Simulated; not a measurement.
# Ru4Er4Ge4, PBE: a self-consistent calculation at fixed positions

Program: an electronic-structure code (development build), plane waves with its own PAW datasets. The cell matches entry 1532096 of the Crystallography Open Database, at 0.985 times its volume per atom.

## Input

Lengths are in Å, energies in eV and positions fractional. Keys for the starting density, mixing and convergence are left out.

```yaml
crystal:
  lattice:
    - [6.912343, 0.0, 0.0]
    - [0.0, 4.30885, 0.0]
    - [0.0, 0.0, 7.228979]
  atoms:
    - { symbol: Ru, position: [0.34547, 0.25, 0.43771] }
    - { symbol: Ru, position: [0.15453, 0.75, 0.93771] }
    - { symbol: Ru, position: [0.84547, 0.25, 0.06229] }
    - { symbol: Ru, position: [0.65453, 0.75, 0.56229] }
    - { symbol: Er, position: [0.00745, 0.25, 0.6919] }
    - { symbol: Er, position: [0.49255, 0.75, 0.1919] }
    - { symbol: Er, position: [0.50745, 0.25, 0.8081] }
    - { symbol: Er, position: [0.99255, 0.75, 0.3081] }
    - { symbol: Ge, position: [0.20722, 0.25, 0.10653] }
    - { symbol: Ge, position: [0.29278, 0.75, 0.60653] }
    - { symbol: Ge, position: [0.70722, 0.25, 0.39347] }
    - { symbol: Ge, position: [0.79278, 0.75, 0.89347] }
kpoints:
  mp_grid: { grid: [3, 4, 3], shift: [0.0, 0.5, 0.5] }
magnetization:
  spin_polarized: false
scf:
  occupations: { method: fermi_dirac }
  lower_state_search: "off"
hamiltonian:
  pseudopotentials: { kind: paw }
  xc: pbe
basis:
  ecutwfc: 420
```

## Result

- Free energy: -89045.9834 eV per cell, -7420.4986 eV per atom (its zero depends on the PAW datasets)
- Energy extrapolated to zero smearing: -89044.8870 eV per cell
- Valence electrons: 208
- k-points at the start of the run: 8
- Spin: not polarised

Electrons near each atom are the smooth valence density's integral over a sphere (radii in Å: Ru 1.40, Er 1.40, Ge 1.40). The spheres may overlap, only waves up to 11 Å⁻¹ are summed, and the values aren't ionic charges.

| Atom | Electrons |
|---|---|
| Ru 1 | 15.35 |
| Ru 2 | 15.35 |
| Ru 3 | 15.35 |
| Ru 4 | 15.35 |
| Er 5 | 20.14 |
| Er 6 | 20.14 |
| Er 7 | 20.14 |
| Er 8 | 20.14 |
| Ge 9 | 13.36 |
| Ge 10 | 13.36 |
| Ge 11 | 13.36 |
| Ge 12 | 13.36 |

Long-wave Fourier components of the smooth valence density, as its integral over the cell times exp(-iG·r), in electrons:

| h k l | d, Å | Re | Im |
|---|---|---|---|
| 1 0 1 | 4.996 | 11.3 | 0.00 |
| 1 0 -1 | 4.996 | 11.3 | 0.00 |
| 0 1 1 | 3.701 | 17.1 | 0.00 |
| 0 1 -1 | 3.701 | -17.1 | 0.00 |
| 0 0 2 | 3.615 | -6.69 | 0.00 |
| 2 0 0 | 3.456 | 11.2 | 0.00 |
| 1 1 1 | 3.263 | 2.21 | 0.00 |
| 1 1 -1 | 3.263 | 2.21 | 0.00 |
| 1 -1 1 | 3.263 | -2.21 | 0.00 |
| 1 -1 -1 | 3.263 | -2.21 | 0.00 |
| 1 0 2 | 3.203 | -15.7 | 0.00 |
| 1 0 -2 | 3.203 | 15.7 | 0.00 |
| 2 0 1 | 3.118 | 6.85 | 0.00 |
| 2 0 -1 | 3.118 | -6.85 | 0.00 |

This state isn't known to be the ground state.
